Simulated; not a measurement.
# Yb2Re2, PBE: a self-consistent calculation at fixed positions

Program: an electronic-structure code (development build), plane waves with its own PAW datasets. The cell is disordered. It was generated, and needn't be a real material.

## Input

Lengths are in Å, energies in eV and positions fractional. Keys for the starting density, mixing and convergence are left out.

```yaml
crystal:
  lattice:
    - [5.026184, 0.315899, 0.746395]
    - [-0.02167, 3.736751, 0.058112]
    - [0.849673, 0.501267, 4.994613]
  atoms:
    - { symbol: Yb, position: [0.527639, 0.802851, 0.079143] }
    - { symbol: Yb, position: [0.951227, 0.966446, 0.304103] }
    - { symbol: Re, position: [0.612198, 0.39474, 0.655076] }
    - { symbol: Re, position: [0.13923, 0.743702, 0.759967] }
kpoints:
  mp_grid: { grid: [4, 5, 4], shift: [0.5, 0.0, 0.5] }
magnetization:
  spin_polarized: false
scf:
  occupations: { method: fermi_dirac }
  lower_state_search: "off"
hamiltonian:
  pseudopotentials: { kind: paw }
  xc: pbe
basis:
  ecutwfc: 420
```

## Result

- Free energy: -49321.4670 eV per cell, -12330.3668 eV per atom (its zero depends on the PAW datasets)
- Energy extrapolated to zero smearing: -49321.3461 eV per cell
- Valence electrons: 78
- k-points at the start of the run: 40
- Spin: not polarised

Electrons near each atom are the smooth valence density's integral over a sphere (radii in Å: Yb 1.40, Re 1.40). The spheres may overlap, only waves up to 11 Å⁻¹ are summed, and the values aren't ionic charges.

| Atom | Electrons |
|---|---|
| Yb 1 | 22.31 |
| Yb 2 | 22.38 |
| Re 3 | 13.56 |
| Re 4 | 13.39 |

Long-wave Fourier components of the smooth valence density, as its integral over the cell times exp(-iG·r), in electrons:

| h k l | d, Å | Re | Im |
|---|---|---|---|
| 1 0 0 | 4.831 | -2.06 | 8.24 |
| 0 0 1 | 4.808 | 5.18 | -7.27 |
| 1 0 1 | 4.105 | -8.13 | -11.6 |
| 0 1 0 | 3.712 | 15.6 | 25.1 |
| 0 1 1 | 3.091 | 9.77 | -7.70 |
| 1 1 0 | 2.979 | 20.4 | -1.15 |
| 1 0 -1 | 2.977 | -23.4 | 4.49 |
| 1 1 1 | 2.911 | -19.8 | -11.6 |
| 1 -1 0 | 2.909 | 8.85 | 4.84 |
| 0 1 -1 | 2.807 | -3.79 | 37.3 |
| 1 -1 1 | 2.619 | 9.97 | -1.15 |
| 2 0 1 | 2.491 | 24.5 | -21.8 |
| 1 0 2 | 2.482 | -16.8 | 26.7 |
| 2 0 0 | 2.416 | 24.7 | -8.94 |

This state isn't known to be the ground state.
